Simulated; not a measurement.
# Ta4O10, a composed functional: a self-consistent calculation at fixed positions

Program: an electronic-structure code (development build), plane waves with its own PAW datasets. The cell matches entry 2102123 of the Crystallography Open Database, at 1.000 times its volume per atom.

## Input

Lengths are in Å, energies in eV and positions fractional. Keys for the starting density, mixing and convergence are left out.

```yaml
crystal:
  lattice:
    - [6.39265, 2.42685, 0.0]
    - [6.39265, -2.42685, 0.0]
    - [1.36195, 0.0, -5.35719]
  atoms:
    - { symbol: Ta, position: [0.3865, 0.8925, 0.7377] }
    - { symbol: Ta, position: [0.1075, 0.6135, 0.7623] }
    - { symbol: Ta, position: [0.6135, 0.1075, 0.2623] }
    - { symbol: Ta, position: [0.8925, 0.3865, 0.2377] }
    - { symbol: O, position: [0.102, 0.898, 0.75] }
    - { symbol: O, position: [0.898, 0.102, 0.25] }
    - { symbol: O, position: [0.44, 0.338, 0.01] }
    - { symbol: O, position: [0.662, 0.56, 0.49] }
    - { symbol: O, position: [0.56, 0.662, 0.99] }
    - { symbol: O, position: [0.338, 0.44, 0.51] }
    - { symbol: O, position: [0.73, 0.868, 0.645] }
    - { symbol: O, position: [0.132, 0.27, 0.855] }
    - { symbol: O, position: [0.27, 0.132, 0.355] }
    - { symbol: O, position: [0.868, 0.73, 0.145] }
kpoints:
  mp_grid: { grid: [4, 4, 4], shift: [0.0, 0.0, 0.0] }
magnetization:
  spin_polarized: false
scf:
  occupations: { method: tetrahedron }
  lower_state_search: "off"
hamiltonian:
  pseudopotentials: { kind: paw }
  xc: { exchange: { b88: 0.23, rpbe: 0.77 }, correlation: vwn5 }
basis:
  ecutwfc: 420
```

## Result

- Free energy: -45927.4602 eV per cell, -3280.5329 eV per atom (its zero depends on the PAW datasets)
- Valence electrons: 112
- k-points at the start of the run: 24
- Spin: not polarised

Electrons near each atom are the smooth valence density's integral over a sphere (radii in Å: Ta 1.40, O 0.95). The spheres may overlap, only waves up to 11 Å⁻¹ are summed, and the values aren't ionic charges.

| Atom | Electrons |
|---|---|
| Ta 1 | 12.44 |
| Ta 2 | 12.44 |
| Ta 3 | 12.44 |
| Ta 4 | 12.44 |
| O 5 | 5.88 |
| O 6 | 5.88 |
| O 7 | 6.01 |
| O 8 | 6.01 |
| O 9 | 6.01 |
| O 10 | 6.01 |
| O 11 | 5.87 |
| O 12 | 5.87 |
| O 13 | 5.87 |
| O 14 | 5.87 |

Long-wave Fourier components of the smooth valence density, as its integral over the cell times exp(-iG·r), in electrons:

| h k l | d, Å | Re | Im |
|---|---|---|---|
| 1 1 0 | 6.196 | -10.8 | 0.00 |
| 0 1 0 | 4.519 | -0.61 | 0.00 |
| 1 0 0 | 4.519 | -0.61 | 0.00 |
| 0 1 1 | 3.618 | -26.5 | 0.00 |
| 1 0 1 | 3.618 | 26.5 | 0.00 |
| 0 1 -1 | 3.311 | 19.8 | 0.00 |
| 1 0 -1 | 3.311 | -19.8 | 0.00 |
| 1 2 0 | 3.146 | 2.29 | 0.00 |
| 2 1 0 | 3.146 | 2.29 | 0.00 |
| 2 2 0 | 3.098 | -26.8 | 0.00 |
| 1 2 1 | 2.966 | 18.8 | 0.00 |
| 2 1 1 | 2.966 | -18.8 | 0.00 |
| 1 1 2 | 2.714 | 10.4 | 0.00 |
| 0 0 2 | 2.679 | -18.3 | 0.00 |

This state isn't known to be the ground state.
